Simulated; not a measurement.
# Zn6Nd2Ge3, a composed functional +U: a self-consistent calculation at fixed positions

Program: an electronic-structure code (development build), plane waves with its own PAW datasets. The cell is a slab in vacuum. It was generated, and needn't be a real material.

## Input

Lengths are in Å, energies in eV and positions fractional. Keys for the starting density, mixing and convergence are left out.

```yaml
crystal:
  lattice:
    - [7.908405, 0.0, 0.0]
    - [-4.172986, 8.095591, 0.0]
    - [0.0, 0.0, 11.714719]
  atoms:
    - { symbol: Zn, position: [0.212538, 0.039808, 0.028301] }
    - { symbol: Zn, position: [0.841383, 0.894547, 0.064959] }
    - { symbol: Zn, position: [0.134987, 0.423684, 0.262188] }
    - { symbol: Nd, position: [0.374512, 0.764321, 0.103602], spin: 3.0 }
    - { symbol: Nd, position: [0.766839, 0.502591, 0.192082], spin: 3.0 }
    - { symbol: Ge, position: [0.498279, 0.155544, 0.184607] }
    - { symbol: Ge, position: [0.728779, 0.85997, 0.263927] }
    - { symbol: Ge, position: [0.090288, 0.431033, 0.043497] }
    - { symbol: Zn, position: [0.821268, 0.18258, 0.152743] }
    - { symbol: Zn, position: [0.344972, 0.365277, 0.070072] }
    - { symbol: Zn, position: [0.130907, 0.968459, 0.230075] }
kpoints:
  mp_grid: { grid: [3, 3, 1], shift: [0.5, 0.5, 0.0] }
magnetization:
  spin_polarized: true
scf:
  occupations: { method: gaussian, width: 0.085 }
hamiltonian:
  pseudopotentials: { kind: paw }
  xc:
    exchange: { pbe: { weight: 1.0, kappa: 1.223, mu: 0.1719 } }
    correlation: pbe
  hubbard: { projectors: atomic, sites: [{ species: Nd, l: f, u_eff: 6.79 }] }
basis:
  ecutwfc: 420
```

## Result

- Free energy: -47184.8085 eV per cell, -4289.5280 eV per atom (its zero depends on the PAW datasets)
- Energy extrapolated to zero smearing: -47184.7938 eV per cell
- Valence electrons: 142
- k-points at the start of the run: 5
- Spin: collinear
- Total spin moment of the cell: about 9.1 μB

Electrons near each atom are the smooth valence density's integral over a sphere (radii in Å: Zn 1.40, Nd 1.40, Ge 1.40). The spheres may overlap, only waves up to 11 Å⁻¹ are summed, and the values aren't ionic charges. The spin moments are the program's own, from other spheres that don't overlap.

| Atom | Electrons | Spin moment, μB |
|---|---|---|
| Zn 1 | 11.10 | 0.01 |
| Zn 2 | 11.08 | 0.00 |
| Zn 3 | 10.98 | 0.08 |
| Nd 4 | 11.66 | 3.84 |
| Nd 5 | 11.65 | 3.84 |
| Ge 6 | 12.83 | -0.01 |
| Ge 7 | 12.65 | 0.00 |
| Ge 8 | 12.89 | 0.08 |
| Zn 9 | 11.14 | 0.01 |
| Zn 10 | 11.11 | 0.02 |
| Zn 11 | 11.03 | 0.00 |

Long-wave Fourier components of the smooth valence density, as its integral over the cell times exp(-iG·r), in electrons:

| h k l | d, Å | Re | Im |
|---|---|---|---|
| 0 0 1 | 11.715 | 72.4 | -94.3 |
| 0 1 0 | 8.096 | 10.7 | -11.6 |
| 1 -1 0 | 7.181 | 7.11 | 10.5 |
| 1 0 0 | 7.029 | 11.3 | -8.00 |
| 0 1 1 | 6.660 | -2.49 | -18.4 |
| 0 1 -1 | 6.660 | 10.6 | -1.77 |
| 1 -1 1 | 6.122 | 8.47 | 3.81 |
| 1 -1 -1 | 6.122 | -1.09 | 5.60 |
| 1 0 1 | 6.028 | 11.0 | -19.1 |
| 1 0 -1 | 6.028 | -1.04 | -10.6 |
| 0 0 2 | 5.857 | -15.9 | -62.8 |
| 0 1 2 | 4.745 | -16.5 | -5.14 |
| 0 1 -2 | 4.745 | 6.12 | 2.89 |
| 1 -1 2 | 4.539 | 6.51 | 11.5 |

A later search on this cell and these settings reached a state 1.4 meV per atom lower, so the state above isn't the ground state. An open f shell has many self-consistent states, and a run often ends in a higher one.
